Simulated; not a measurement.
# MoEr, PBE: a self-consistent calculation at fixed positions

Program: an electronic-structure code (development build), plane waves with its own PAW datasets. The cell is a known structure type with other elements put in, at an estimated volume. It was generated, and needn't be a real material.

## Input

Lengths are in Å, energies in eV and positions fractional. Keys for the starting density, mixing and convergence are left out.

```yaml
crystal:
  lattice:
    - [0.0, 2.76777358, 2.76777358]
    - [2.76777358, 0.0, 2.76777358]
    - [2.76777358, 2.76777358, 0.0]
  atoms:
    - { symbol: Mo, position: [0.0, 0.0, 0.0] }
    - { symbol: Er, position: [0.5, 0.5, 0.5] }
kpoints:
  mp_grid: { grid: [6, 6, 6], shift: [0.0, 0.0, 0.0] }
magnetization:
  spin_polarized: true
scf:
  occupations: { method: fermi_dirac }
hamiltonian:
  pseudopotentials: { kind: paw }
  xc: pbe
basis:
  ecutwfc: 420
```

## Result

- Free energy: -17040.4446 eV per cell, -8520.2223 eV per atom (its zero depends on the PAW datasets)
- Energy extrapolated to zero smearing: -17040.3662 eV per cell
- Valence electrons: 36
- k-points at the start of the run: 112 (the crystal's symmetry wasn't imposed)
- Spin: collinear
- Total spin moment of the cell: about 2.8 μB

Electrons near each atom are the smooth valence density's integral over a sphere (radii in Å: Mo 1.40, Er 1.40). The spheres may overlap, only waves up to 11 Å⁻¹ are summed, and the values aren't ionic charges. The spin moments are the program's own, from other spheres that don't overlap.

| Atom | Electrons | Spin moment, μB |
|---|---|---|
| Mo 1 | 12.71 | 0.09 |
| Er 2 | 20.33 | 2.67 |

Long-wave Fourier components of the smooth valence density, as its integral over the cell times exp(-iG·r), in electrons:

| h k l | d, Å | Re | Im |
|---|---|---|---|
| 0 0 1 | 3.196 | -6.83 | 0.00 |
| 0 1 0 | 3.196 | -6.83 | 0.00 |
| 1 0 0 | 3.196 | -6.83 | 0.00 |
| 1 1 1 | 3.196 | -6.83 | 0.00 |
| 0 1 1 | 2.768 | 20.7 | 0.00 |
| 1 0 1 | 2.768 | 20.7 | 0.00 |
| 1 1 0 | 2.768 | 20.7 | 0.00 |
| 0 1 -1 | 1.957 | 14.1 | 0.00 |
| 1 0 -1 | 1.957 | 14.1 | 0.00 |
| 1 1 2 | 1.957 | 14.1 | 0.00 |
| 1 2 1 | 1.957 | 14.1 | 0.00 |
| 1 -1 0 | 1.957 | 14.1 | 0.00 |
| 2 1 1 | 1.957 | 14.1 | 0.00 |
| 0 1 2 | 1.669 | -4.93 | 0.00 |

This state isn't known to be the ground state. An open f shell has many self-consistent states, and a run often ends in a higher one.
